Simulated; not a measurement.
# Pr4Cu2Zn10, r2SCAN: a self-consistent calculation at fixed positions

Program: an electronic-structure code (development build), plane waves with its own PAW datasets. The cell is a known structure type with other elements put in, then strained and with its atoms displaced. It was generated, and needn't be a real material.

## Input

Lengths are in Å, energies in eV and positions fractional. Keys for the starting density, mixing and convergence are left out.

```yaml
crystal:
  lattice:
    - [4.196325, -0.016189, 0.01758]
    - [2.128324, -7.966068, 0.079962]
    - [-0.035934, 0.078087, -8.594502]
  atoms:
    - { symbol: Pr, position: [0.806318, 0.401958, 0.737239] }
    - { symbol: Pr, position: [0.221625, 0.605274, 0.25819] }
    - { symbol: Pr, position: [0.997956, 0.012049, 0.998633] }
    - { symbol: Pr, position: [0.982821, 0.029352, 0.495849] }
    - { symbol: Cu, position: [0.463847, 0.113205, 0.743775] }
    - { symbol: Cu, position: [0.556769, 0.885251, 0.242238] }
    - { symbol: Zn, position: [0.156426, 0.644855, 0.887021] }
    - { symbol: Zn, position: [0.868414, 0.367795, 0.357536] }
    - { symbol: Zn, position: [0.790509, 0.353595, 0.110019] }
    - { symbol: Zn, position: [0.142242, 0.636455, 0.614384] }
    - { symbol: Zn, position: [0.3794, 0.314709, 0.962105] }
    - { symbol: Zn, position: [0.68119, 0.687529, 0.49605] }
    - { symbol: Zn, position: [0.666545, 0.687456, 0.984251] }
    - { symbol: Zn, position: [0.38052, 0.31148, 0.523876] }
    - { symbol: Zn, position: [0.652032, 0.772297, 0.757027] }
    - { symbol: Zn, position: [0.415288, 0.221395, 0.247027] }
kpoints:
  mp_grid: { grid: [5, 3, 2], shift: [0.5, 0.0, 0.5] }
magnetization:
  spin_polarized: false
scf:
  occupations: { method: fermi_dirac }
  lower_state_search: standard
hamiltonian:
  pseudopotentials: { kind: paw }
  xc: r2scan
basis:
  ecutwfc: 500
```

## Result

- Free energy: -74309.9964 eV per cell, -4644.3748 eV per atom (its zero depends on the PAW datasets)
- Energy extrapolated to zero smearing: -74309.3463 eV per cell
- Valence electrons: 210
- k-points at the start of the run: 15
- Spin: not polarised

Electrons near each atom are the smooth valence density's integral over a sphere (radii in Å: Pr 1.40, Cu 1.40, Zn 1.40). The spheres may overlap, only waves up to 11 Å⁻¹ are summed, and the values aren't ionic charges.

| Atom | Electrons |
|---|---|
| Pr 1 | 10.55 |
| Pr 2 | 10.46 |
| Pr 3 | 10.36 |
| Pr 4 | 10.37 |
| Cu 5 | 18.60 |
| Cu 6 | 18.48 |
| Zn 7 | 11.83 |
| Zn 8 | 11.78 |
| Zn 9 | 11.82 |
| Zn 10 | 11.81 |
| Zn 11 | 11.65 |
| Zn 12 | 11.74 |
| Zn 13 | 11.90 |
| Zn 14 | 11.63 |
| Zn 15 | 11.82 |
| Zn 16 | 11.57 |

Long-wave Fourier components of the smooth valence density, as its integral over the cell times exp(-iG·r), in electrons:

| h k l | d, Å | Re | Im |
|---|---|---|---|
| 0 0 1 | 8.593 | 0.85 | 3.80 |
| 0 1 0 | 7.957 | -11.0 | -2.16 |
| 0 1 -1 | 5.891 | 6.86 | 3.22 |
| 0 1 1 | 5.787 | -4.57 | -0.38 |
| 0 0 2 | 4.297 | -12.2 | 1.71 |
| 1 1 0 | 4.065 | -31.1 | 7.79 |
| 1 0 0 | 4.050 | -28.1 | 10.5 |
| 0 2 0 | 3.978 | -29.1 | -4.75 |
| 0 1 -2 | 3.809 | -12.2 | 4.02 |
| 0 1 2 | 3.752 | -19.8 | -1.87 |
| 1 1 -1 | 3.693 | 20.0 | 5.01 |
| 1 0 -1 | 3.668 | -9.90 | 0.74 |
| 1 0 1 | 3.659 | 2.08 | 2.64 |
| 1 1 1 | 3.657 | -10.4 | -6.91 |

This state isn't known to be the ground state.
